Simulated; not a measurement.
# NaLuSe2, ωPBEh: a self-consistent calculation at fixed positions

Program: an electronic-structure code (development build), plane waves with its own PAW datasets. The cell is a known structure type with other elements put in, at an estimated volume. It was generated, and needn't be a real material.

## Input

Lengths are in Å, energies in eV and positions fractional. Keys for the starting density, mixing and convergence are left out.

```yaml
crystal:
  lattice:
    - [2.068834, 3.583323, 0.0]
    - [-2.068834, 3.583323, 0.0]
    - [0.0, -2.388879, 7.062021]
  atoms:
    - { symbol: Na, position: [0.0, 0.0, 0.0] }
    - { symbol: Lu, position: [0.5, 0.5, 0.5] }
    - { symbol: Se, position: [0.24238, 0.24238, 0.72714] }
    - { symbol: Se, position: [0.75762, 0.75762, 0.27286] }
kpoints:
  mp_grid: { grid: [3, 3, 2], shift: [0, 0, 0] }
magnetization:
  spin_polarized: false
scf:
  occupations: { method: fermi_dirac }
hamiltonian:
  pseudopotentials: { kind: paw }
  xc: wpbeh
basis:
  ecutwfc: 420
```

## Result

The hybrid ran on the mesh above. Its free energy and density were then corrected to a 5×5×3 mesh, by adding the change that a PBE run showed between the two meshes.

- Free energy: -27157.9015 eV per cell, -6789.4754 eV per atom (its zero depends on the PAW datasets)
- Valence electrons: 66
- k-points at the start of the run: 8
- Spin: not polarised

Electrons near each atom are the smooth valence density's integral over a sphere (radii in Å: Na 1.40, Lu 1.40, Se 1.40). The spheres may overlap, only waves up to 11 Å⁻¹ are summed, and the values aren't ionic charges.

| Atom | Electrons |
|---|---|
| Na 1 | 8.23 |
| Lu 2 | 22.70 |
| Se 3 | 15.11 |
| Se 4 | 15.11 |

Long-wave Fourier components of the smooth valence density, as its integral over the cell times exp(-iG·r), in electrons:

| h k l | d, Å | Re | Im |
|---|---|---|---|
| 0 0 1 | 7.062 | -18.8 | 0.00 |
| 0 1 0 | 3.533 | -10.4 | 0.00 |
| 1 0 0 | 3.533 | -10.4 | 0.00 |
| 1 1 -1 | 3.533 | -10.4 | 0.00 |
| 0 0 2 | 3.531 | 2.54 | 0.00 |
| 0 1 -1 | 3.394 | 1.70 | 0.00 |
| 1 0 -1 | 3.394 | 1.70 | 0.00 |
| 1 1 0 | 3.394 | 1.71 | 0.00 |
| 0 1 1 | 2.968 | 45.0 | 0.00 |
| 1 0 1 | 2.968 | 45.0 | 0.00 |
| 1 1 -2 | 2.968 | 45.0 | 0.00 |
| 0 1 -2 | 2.736 | -4.91 | 0.00 |
| 1 0 -2 | 2.736 | -4.91 | 0.00 |
| 1 1 1 | 2.736 | -4.91 | 0.00 |

This state isn't known to be the ground state.
